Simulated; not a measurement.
# SrH6Cr, PBE: a self-consistent calculation at fixed positions

Program: an electronic-structure code (development build), plane waves with its own PAW datasets. The cell is a known structure type with other elements put in, at an estimated volume. It was generated, and needn't be a real material.

## Input

Lengths are in Å, energies in eV and positions fractional. Keys for the starting density, mixing and convergence are left out.

```yaml
crystal:
  lattice:
    - [3.263814, 1.884362, 2.100585]
    - [-3.263814, 1.884362, 2.100585]
    - [0.0, -3.768725, 2.100585]
  atoms:
    - { symbol: Sr, position: [0.5, 0.5, 0.5] }
    - { symbol: H, position: [0.263, 0.888, 0.263] }
    - { symbol: H, position: [0.263, 0.263, 0.888] }
    - { symbol: H, position: [0.888, 0.263, 0.263] }
    - { symbol: H, position: [0.737, 0.112, 0.737] }
    - { symbol: H, position: [0.112, 0.737, 0.737] }
    - { symbol: H, position: [0.737, 0.737, 0.112] }
    - { symbol: Cr, position: [0.0, 0.0, 0.0] }
kpoints:
  mp_grid: { grid: [4, 4, 4], shift: [0.0, 0.0, 0.0] }
magnetization:
  spin_polarized: false
scf:
  occupations: { method: methfessel_paxton, width: 0.0325 }
  lower_state_search: "off"
hamiltonian:
  pseudopotentials: { kind: paw }
  xc: pbe
basis:
  ecutwfc: 420
```

## Result

- Free energy: -7014.8570 eV per cell, -876.8571 eV per atom (its zero depends on the PAW datasets)
- Energy extrapolated to zero smearing: -7014.8570 eV per cell
- Valence electrons: 30
- k-points at the start of the run: 13
- Spin: not polarised

Electrons near each atom are the smooth valence density's integral over a sphere (radii in Å: Sr 1.40, H 0.66, Cr 1.40). The spheres may overlap, only waves up to 11 Å⁻¹ are summed, and the values aren't ionic charges.

| Atom | Electrons |
|---|---|
| Sr 1 | 8.07 |
| H 2 | 0.69 |
| H 3 | 0.69 |
| H 4 | 0.69 |
| H 5 | 0.69 |
| H 6 | 0.69 |
| H 7 | 0.69 |
| Cr 8 | 13.74 |

Long-wave Fourier components of the smooth valence density, as its integral over the cell times exp(-iG·r), in electrons:

| h k l | d, Å | Re | Im |
|---|---|---|---|
| 0 0 1 | 4.208 | 5.77 | 0.00 |
| 0 1 0 | 4.208 | 5.77 | 0.00 |
| 1 0 0 | 4.208 | 5.77 | 0.00 |
| 0 1 -1 | 3.264 | 14.2 | 0.00 |
| 1 0 -1 | 3.264 | 14.2 | 0.00 |
| 1 -1 0 | 3.264 | 14.2 | 0.00 |
| 0 1 1 | 2.752 | 13.0 | 0.00 |
| 1 1 0 | 2.752 | 13.0 | 0.00 |
| 1 0 1 | 2.752 | 13.0 | 0.00 |
| 1 1 -1 | 2.579 | 5.53 | 0.00 |
| 1 -1 1 | 2.579 | 5.53 | 0.00 |
| 1 -1 -1 | 2.579 | 5.53 | 0.00 |
| 0 0 2 | 2.104 | 7.66 | 0.00 |
| 0 2 0 | 2.104 | 7.66 | 0.00 |

This state isn't known to be the ground state.
